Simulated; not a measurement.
# F6KSr2Pr, r2SCAN +U: a self-consistent calculation at fixed positions

Program: an electronic-structure code (development build), plane waves with its own PAW datasets. The cell is a known structure type with other elements put in, at an estimated volume. It was generated, and needn't be a real material.

## Input

Lengths are in Å, energies in eV and positions fractional. Keys for the starting density, mixing and convergence are left out.

```yaml
crystal:
  lattice:
    - [0.0, 4.65620302, 4.65620302]
    - [4.65620302, 0.0, 4.65620302]
    - [4.65620302, 4.65620302, 0.0]
  atoms:
    - { symbol: F, position: [0.773, 0.227, 0.227] }
    - { symbol: F, position: [0.227, 0.773, 0.227] }
    - { symbol: F, position: [0.227, 0.773, 0.773] }
    - { symbol: F, position: [0.773, 0.227, 0.773] }
    - { symbol: F, position: [0.227, 0.227, 0.773] }
    - { symbol: F, position: [0.773, 0.773, 0.227] }
    - { symbol: K, position: [0.5, 0.5, 0.5] }
    - { symbol: Sr, position: [0.25, 0.25, 0.25] }
    - { symbol: Sr, position: [0.75, 0.75, 0.75] }
    - { symbol: Pr, position: [0.0, 0.0, 0.0] }
kpoints:
  mp_grid: { grid: [4, 4, 4], shift: [0.0, 0.0, 0.0] }
magnetization:
  spin_polarized: false
scf:
  occupations: { method: fermi_dirac }
hamiltonian:
  pseudopotentials: { kind: paw }
  xc: r2scan
  hubbard:
    projectors: all-electron-ortho-atomic
    sites: [{ species: Pr, l: f, u_eff: 3.51 }]
basis:
  ecutwfc: 500
```

## Result

- Free energy: -20470.3442 eV per cell, -2047.0344 eV per atom (its zero depends on the PAW datasets)
- Energy extrapolated to zero smearing: -20470.3134 eV per cell
- Valence electrons: 84
- k-points at the start of the run: 8
- Spin: not polarised

Electrons near each atom are the smooth valence density's integral over a sphere (radii in Å: F 0.96, K 1.40, Sr 1.40, Pr 1.40). The spheres may overlap, only waves up to 11 Å⁻¹ are summed, and the values aren't ionic charges.

| Atom | Electrons |
|---|---|
| F 1 | 6.76 |
| F 2 | 6.76 |
| F 3 | 6.76 |
| F 4 | 6.76 |
| F 5 | 6.76 |
| F 6 | 6.76 |
| K 7 | 7.92 |
| Sr 8 | 7.87 |
| Sr 9 | 7.87 |
| Pr 10 | 10.98 |

Eigenvalues of the Hubbard occupation matrices (for one spin):

- Pr 10 4f: 0.01 0.01 0.01 0.04 0.04 0.04 0.99

Long-wave Fourier components of the smooth valence density, as its integral over the cell times exp(-iG·r), in electrons:

| h k l | d, Å | Re | Im |
|---|---|---|---|
| 0 0 1 | 5.377 | 8.04 | 0.00 |
| 0 1 0 | 5.377 | 8.04 | 0.00 |
| 1 0 0 | 5.377 | 8.04 | 0.00 |
| 1 1 1 | 5.377 | 8.04 | 0.00 |
| 0 1 1 | 4.656 | 15.6 | 0.00 |
| 1 0 1 | 4.656 | 15.6 | 0.00 |
| 1 1 0 | 4.656 | 15.6 | 0.00 |
| 0 1 -1 | 3.292 | 11.3 | 0.00 |
| 1 0 -1 | 3.292 | 11.3 | 0.00 |
| 1 1 2 | 3.292 | 11.3 | 0.00 |
| 1 2 1 | 3.292 | 11.3 | 0.00 |
| 1 -1 0 | 3.292 | 11.3 | 0.00 |
| 2 1 1 | 3.292 | 11.3 | 0.00 |
| 0 1 2 | 2.808 | -1.01 | 0.00 |

This state isn't known to be the ground state.
